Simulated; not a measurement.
# P2Zr6, r2SCAN: a self-consistent calculation at fixed positions

Program: an electronic-structure code (development build), plane waves with its own PAW datasets. The cell is a known structure type with other elements put in, at an estimated volume. It was generated, and needn't be a real material.

## Input

Lengths are in Å, energies in eV and positions fractional. Keys for the starting density, mixing and convergence are left out.

```yaml
crystal:
  lattice:
    - [5.358989, 0.0, 0.0]
    - [0.0, 5.358989, 0.0]
    - [0.0, 0.0, 5.358989]
  atoms:
    - { symbol: P, position: [0.0, 0.0, 0.0] }
    - { symbol: P, position: [0.5, 0.5, 0.5] }
    - { symbol: Zr, position: [0.25, 0.0, 0.5] }
    - { symbol: Zr, position: [0.5, 0.75, 0.0] }
    - { symbol: Zr, position: [0.75, 0.0, 0.5] }
    - { symbol: Zr, position: [0.5, 0.25, 0.0] }
    - { symbol: Zr, position: [0.0, 0.5, 0.75] }
    - { symbol: Zr, position: [0.0, 0.5, 0.25] }
kpoints:
  mp_grid: { grid: [4, 4, 4], shift: [0.5, 0.5, 0.5] }
magnetization:
  spin_polarized: false
scf:
  occupations: { method: fermi_dirac }
  lower_state_search: "off"
hamiltonian:
  pseudopotentials: { kind: paw }
  xc: r2scan
basis:
  ecutwfc: 500
```

## Result

- Free energy: -26692.1449 eV per cell, -3336.5181 eV per atom (its zero depends on the PAW datasets)
- Energy extrapolated to zero smearing: -26691.9862 eV per cell
- Valence electrons: 82
- k-points at the start of the run: 4
- Spin: not polarised

Electrons near each atom are the smooth valence density's integral over a sphere (radii in Å: P 1.39, Zr 1.40). The spheres may overlap, only waves up to 11 Å⁻¹ are summed, and the values aren't ionic charges.

| Atom | Electrons |
|---|---|
| P 1 | 4.52 |
| P 2 | 4.52 |
| Zr 3 | 10.25 |
| Zr 4 | 10.25 |
| Zr 5 | 10.25 |
| Zr 6 | 10.25 |
| Zr 7 | 10.25 |
| Zr 8 | 10.25 |

Long-wave Fourier components of the smooth valence density, as its integral over the cell times exp(-iG·r), in electrons:

| h k l | d, Å | Re | Im |
|---|---|---|---|
| 0 1 1 | 3.789 | -9.85 | 0.00 |
| 0 1 -1 | 3.789 | -9.85 | 0.00 |
| 1 0 1 | 3.789 | -9.85 | 0.00 |
| 1 0 -1 | 3.789 | -9.85 | 0.00 |
| 1 1 0 | 3.789 | -9.85 | 0.00 |
| 1 -1 0 | 3.789 | -9.85 | 0.00 |
| 0 0 2 | 2.679 | 13.2 | 0.00 |
| 0 2 0 | 2.679 | 13.2 | 0.00 |
| 2 0 0 | 2.679 | 13.2 | 0.00 |
| 0 1 2 | 2.397 | 17.2 | 0.00 |
| 0 1 -2 | 2.397 | 17.2 | 0.00 |
| 0 2 1 | 2.397 | -17.2 | 0.00 |
| 0 2 -1 | 2.397 | -17.2 | 0.00 |
| 1 0 2 | 2.397 | -17.2 | 0.00 |

This state isn't known to be the ground state.
